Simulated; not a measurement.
# BiKO6Li6, a composed functional: a self-consistent calculation at fixed positions

Program: an electronic-structure code (development build), plane waves with its own PAW datasets. The cell is strained, with displaced atoms. It was generated, and needn't be a real material.

## Input

Lengths are in Å, energies in eV and positions fractional. Keys for the starting density, mixing and convergence are left out.

```yaml
crystal:
  lattice:
    - [4.278962, 2.441469, 2.523471]
    - [-4.21045, 2.432557, 2.413798]
    - [0.026539, -4.847508, 2.442136]
  atoms:
    - { symbol: Bi, position: [0.036512, 0.015074, 0.988448] }
    - { symbol: K, position: [0.520319, 0.554912, 0.545063] }
    - { symbol: O, position: [0.312228, 0.885804, 0.28529] }
    - { symbol: O, position: [0.228941, 0.239024, 0.892475] }
    - { symbol: O, position: [0.9244, 0.27971, 0.247609] }
    - { symbol: O, position: [0.746039, 0.136369, 0.7049] }
    - { symbol: O, position: [0.104042, 0.693372, 0.740577] }
    - { symbol: O, position: [0.711412, 0.717958, 0.089772] }
    - { symbol: Li, position: [0.61447, 0.326254, 0.983957] }
    - { symbol: Li, position: [0.008714, 0.620826, 0.325803] }
    - { symbol: Li, position: [0.370698, 0.984184, 0.677226] }
    - { symbol: Li, position: [0.305687, 0.698825, 0.992649] }
    - { symbol: Li, position: [0.996358, 0.334019, 0.650999] }
    - { symbol: Li, position: [0.649454, 0.983252, 0.307633] }
kpoints:
  mp_grid: { grid: [4, 4, 4], shift: [0.5, 0.5, 0.0] }
magnetization:
  spin_polarized: false
scf:
  occupations: { method: fermi_dirac, width: 0.0118 }
  lower_state_search: "off"
hamiltonian:
  pseudopotentials: { kind: paw }
  xc: { exchange: rpbe, correlation: pbe }
basis:
  ecutwfc: 420
```

## Result

- Free energy: -18605.1898 eV per cell, -1328.9421 eV per atom (its zero depends on the PAW datasets)
- Energy extrapolated to zero smearing: -18605.1898 eV per cell
- Valence electrons: 78
- k-points at the start of the run: 32
- Spin: not polarised

Electrons near each atom are the smooth valence density's integral over a sphere (radii in Å: Bi 1.40, K 1.40, O 0.95, Li 1.40). The spheres may overlap, only waves up to 11 Å⁻¹ are summed, and the values aren't ionic charges.

| Atom | Electrons |
|---|---|
| Bi 1 | 13.76 |
| K 2 | 7.88 |
| O 3 | 5.70 |
| O 4 | 6.04 |
| O 5 | 5.72 |
| O 6 | 5.69 |
| O 7 | 5.77 |
| O 8 | 5.61 |
| Li 9 | 3.41 |
| Li 10 | 3.75 |
| Li 11 | 3.49 |
| Li 12 | 5.32 |
| Li 13 | 4.66 |
| Li 14 | 4.17 |

Long-wave Fourier components of the smooth valence density, as the integral over the cell of the density times exp(-iG·r), in electrons:

| h k l | d, Å | Re | Im |
|---|---|---|---|
| 1 0 0 | 5.272 | 9.99 | -2.66 |
| 0 0 1 | 5.165 | 11.1 | 3.26 |
| 0 1 0 | 5.151 | 8.97 | 0.73 |
| 1 -1 0 | 4.244 | 2.31 | 3.19 |
| 1 0 -1 | 4.219 | 7.69 | -4.42 |
| 0 1 -1 | 4.212 | 5.64 | -0.97 |
| 1 0 1 | 3.320 | 14.3 | -2.12 |
| 1 -1 1 | 3.306 | 15.1 | -1.19 |
| 1 1 0 | 3.300 | 10.8 | -9.35 |
| 1 1 -1 | 3.275 | 11.7 | -6.07 |
| 0 1 1 | 3.262 | 14.4 | -3.07 |
| 1 -1 -1 | 3.252 | 12.1 | -5.14 |
| 2 0 0 | 2.636 | 0.72 | -5.70 |
| 2 -1 0 | 2.623 | -9.37 | 2.56 |

This state isn't known to be the ground state.
